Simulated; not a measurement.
# IrY, a composed functional: a self-consistent calculation at fixed positions

Program: an electronic-structure code (development build), plane waves with its own PAW datasets. The cell is a known structure type with other elements put in, at an estimated volume. It was generated, and needn't be a real material.

## Input

Lengths are in Å, energies in eV and positions fractional. Keys for the starting density, mixing and convergence are left out.

```yaml
crystal:
  lattice:
    - [4.09087136, 0.0, 0.0]
    - [0.0, 4.09087136, 0.0]
    - [0.0, 0.0, 4.09087136]
  atoms:
    - { symbol: Ir, position: [0.0, 0.0, 0.0] }
    - { symbol: "Y", position: [0.5, 0.5, 0.5] }
kpoints:
  mp_grid: { grid: [5, 5, 5], shift: [0.5, 0.5, 0.5] }
magnetization:
  spin_polarized: false
scf:
  occupations: { method: gaussian, width: 0.1422 }
  lower_state_search: "off"
hamiltonian:
  pseudopotentials: { kind: paw }
  xc: { exchange: r2scan, correlation: pbesol }
basis:
  ecutwfc: 500
```

## Result

- Free energy: -15826.5961 eV per cell, -7913.2980 eV per atom (its zero depends on the PAW datasets)
- Energy extrapolated to zero smearing: -15826.5615 eV per cell
- Valence electrons: 28
- k-points at the start of the run: 10
- Spin: not polarised

Electrons near each atom are the smooth valence density's integral over a sphere (radii in Å: Ir 1.40, Y 1.40). The spheres may overlap, only waves up to 11 Å⁻¹ are summed, and the values aren't ionic charges.

| Atom | Electrons |
|---|---|
| Ir 1 | 15.51 |
| Y 2 | 8.50 |

Long-wave Fourier components of the smooth valence density, as its integral over the cell times exp(-iG·r), in electrons:

| h k l | d, Å | Re | Im |
|---|---|---|---|
| 0 0 1 | 4.091 | 5.89 | 0.00 |
| 0 1 0 | 4.091 | 5.89 | 0.00 |
| 1 0 0 | 4.091 | 5.89 | 0.00 |
| 0 1 1 | 2.893 | 14.5 | 0.00 |
| 0 1 -1 | 2.893 | 14.5 | 0.00 |
| 1 0 1 | 2.893 | 14.5 | 0.00 |
| 1 0 -1 | 2.893 | 14.5 | 0.00 |
| 1 1 0 | 2.893 | 14.5 | 0.00 |
| 1 -1 0 | 2.893 | 14.5 | 0.00 |
| 1 1 1 | 2.362 | 3.56 | 0.00 |
| 1 1 -1 | 2.362 | 3.56 | 0.00 |
| 1 -1 1 | 2.362 | 3.56 | 0.00 |
| 1 -1 -1 | 2.362 | 3.56 | 0.00 |
| 0 0 2 | 2.045 | 8.91 | 0.00 |

This state isn't known to be the ground state.
